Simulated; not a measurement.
# Os2Sb4, HSE06: a self-consistent calculation at fixed positions

Program: an electronic-structure code (development build), plane waves with its own PAW datasets. The cell matches entry 9009918 of the Crystallography Open Database, at 0.975 times its volume per atom.

## Input

Lengths are in Å, energies in eV and positions fractional. Keys for the starting density, mixing and convergence are left out.

```yaml
crystal:
  lattice:
    - [5.89046256, 0.0, 0.0]
    - [0.0, 6.63030251, 0.0]
    - [0.0, 0.0, 3.18353272]
  atoms:
    - { symbol: Os, position: [0.0, 0.0, 0.0], spin: 2.0 }
    - { symbol: Os, position: [0.5, 0.5, 0.5], spin: 2.0 }
    - { symbol: Sb, position: [0.1848, 0.3596, 0.0] }
    - { symbol: Sb, position: [0.8152, 0.6404, 0.0] }
    - { symbol: Sb, position: [0.6848, 0.1404, 0.5] }
    - { symbol: Sb, position: [0.3152, 0.8596, 0.5] }
kpoints:
  mp_grid: { grid: [2, 2, 3], shift: [0, 0, 0] }
magnetization:
  spin_polarized: true
scf:
  occupations: { method: gaussian, width: 0.1187 }
hamiltonian:
  pseudopotentials: { kind: paw }
  xc: hse06
basis:
  ecutwfc: 420
```

## Result

The hybrid ran on the mesh above. Its free energy and density were then corrected to a 3×3×6 mesh, by adding the change that a PBE run showed between the two meshes.

- Free energy: -48727.6141 eV per cell, -8121.2690 eV per atom (its zero depends on the PAW datasets)
- Valence electrons: 92
- k-points at the start of the run: 8
- Spin: collinear, with every site's spin moment under 0.01 μB

Electrons near each atom are the smooth valence density's integral over a sphere (radii in Å: Os 1.40, Sb 1.40). The spheres may overlap, only waves up to 11 Å⁻¹ are summed, and the values aren't ionic charges.

| Atom | Electrons |
|---|---|
| Os 1 | 15.10 |
| Os 2 | 15.10 |
| Sb 3 | 13.32 |
| Sb 4 | 13.32 |
| Sb 5 | 13.32 |
| Sb 6 | 13.32 |

Long-wave Fourier components of the smooth valence density, as its integral over the cell times exp(-iG·r), in electrons:

| h k l | d, Å | Re | Im |
|---|---|---|---|
| 1 1 0 | 4.404 | 12.9 | 0.00 |
| 1 -1 0 | 4.404 | 12.9 | 0.00 |
| 0 2 0 | 3.315 | 12.6 | 0.00 |
| 2 0 0 | 2.945 | -5.99 | 0.00 |
| 1 2 0 | 2.889 | 30.7 | 0.00 |
| 1 -2 0 | 2.889 | -30.7 | 0.00 |
| 0 1 1 | 2.870 | -4.28 | 0.00 |
| 0 1 -1 | 2.870 | -4.28 | 0.00 |
| 1 0 1 | 2.801 | 30.5 | 0.00 |
| 1 0 -1 | 2.801 | 30.5 | 0.00 |
| 2 1 0 | 2.692 | -18.2 | 0.00 |
| 2 -1 0 | 2.692 | 18.2 | 0.00 |
| 1 1 1 | 2.580 | -21.9 | 0.00 |
| 1 1 -1 | 2.580 | -21.9 | 0.00 |

This state isn't known to be the ground state.
